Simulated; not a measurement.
# LiSi3Pd, revPBE: a self-consistent calculation at fixed positions

Program: an electronic-structure code (development build), plane waves with its own PAW datasets. The cell is strained, with displaced atoms. It was generated, and needn't be a real material.

## Input

Lengths are in Å, energies in eV and positions fractional. Keys for the starting density, mixing and convergence are left out.

```yaml
crystal:
  lattice:
    - [0.021602, 4.216015, -0.033118]
    - [4.194957, 0.021602, -0.018431]
    - [2.13171, 2.160909, -5.266574]
  atoms:
    - { symbol: Li, position: [0.654941, 0.63796, 0.734564] }
    - { symbol: Si, position: [0.733877, 0.257285, 0.508161] }
    - { symbol: Si, position: [0.283245, 0.837337, 0.442643] }
    - { symbol: Pd, position: [0.992262, 0.026061, 0.992153] }
    - { symbol: Si, position: [0.361937, 0.369424, 0.220273] }
kpoints:
  mp_grid: { grid: [5, 5, 4], shift: [0.0, 0.5, 0.0] }
magnetization:
  spin_polarized: false
scf:
  occupations: { method: gaussian, width: 0.0768 }
  lower_state_search: "off"
hamiltonian:
  pseudopotentials: { kind: paw }
  xc: revpbe
basis:
  ecutwfc: 420
```

## Result

- Free energy: -9094.8677 eV per cell, -1818.9735 eV per atom (its zero depends on the PAW datasets)
- Energy extrapolated to zero smearing: -9094.8625 eV per cell
- Valence electrons: 33
- k-points at the start of the run: 51
- Spin: not polarised

Electrons near each atom are the smooth valence density's integral over a sphere (radii in Å: Li 1.40, Si 1.40, Pd 1.40). The spheres may overlap, only waves up to 11 Å⁻¹ are summed, and the values aren't ionic charges.

| Atom | Electrons |
|---|---|
| Li 1 | 3.03 |
| Si 2 | 3.06 |
| Si 3 | 3.29 |
| Pd 4 | 16.91 |
| Si 5 | 3.40 |

Long-wave Fourier components of the smooth valence density, as its integral over the cell times exp(-iG·r), in electrons:

| h k l | d, Å | Re | Im |
|---|---|---|---|
| 0 0 1 | 5.240 | 10.7 | -0.16 |
| 1 0 1 | 3.933 | 10.3 | 0.89 |
| 0 1 1 | 3.906 | 10.4 | -2.15 |
| 1 0 0 | 3.890 | 10.8 | 1.05 |
| 0 1 0 | 3.883 | 11.8 | -2.23 |
| 1 1 1 | 2.989 | 12.5 | -0.32 |
| 1 -1 0 | 2.958 | 12.2 | 1.77 |
| 1 0 2 | 2.711 | 12.5 | 1.11 |
| 0 1 2 | 2.696 | 12.1 | -1.05 |
| 0 1 -1 | 2.673 | 11.7 | -1.44 |
| 1 0 -1 | 2.669 | 13.0 | 0.24 |
| 0 0 2 | 2.620 | 9.14 | 0.87 |
| 1 1 2 | 2.616 | 12.0 | 0.88 |
| 1 -1 1 | 2.582 | 10.9 | 4.20 |

This state isn't known to be the ground state.
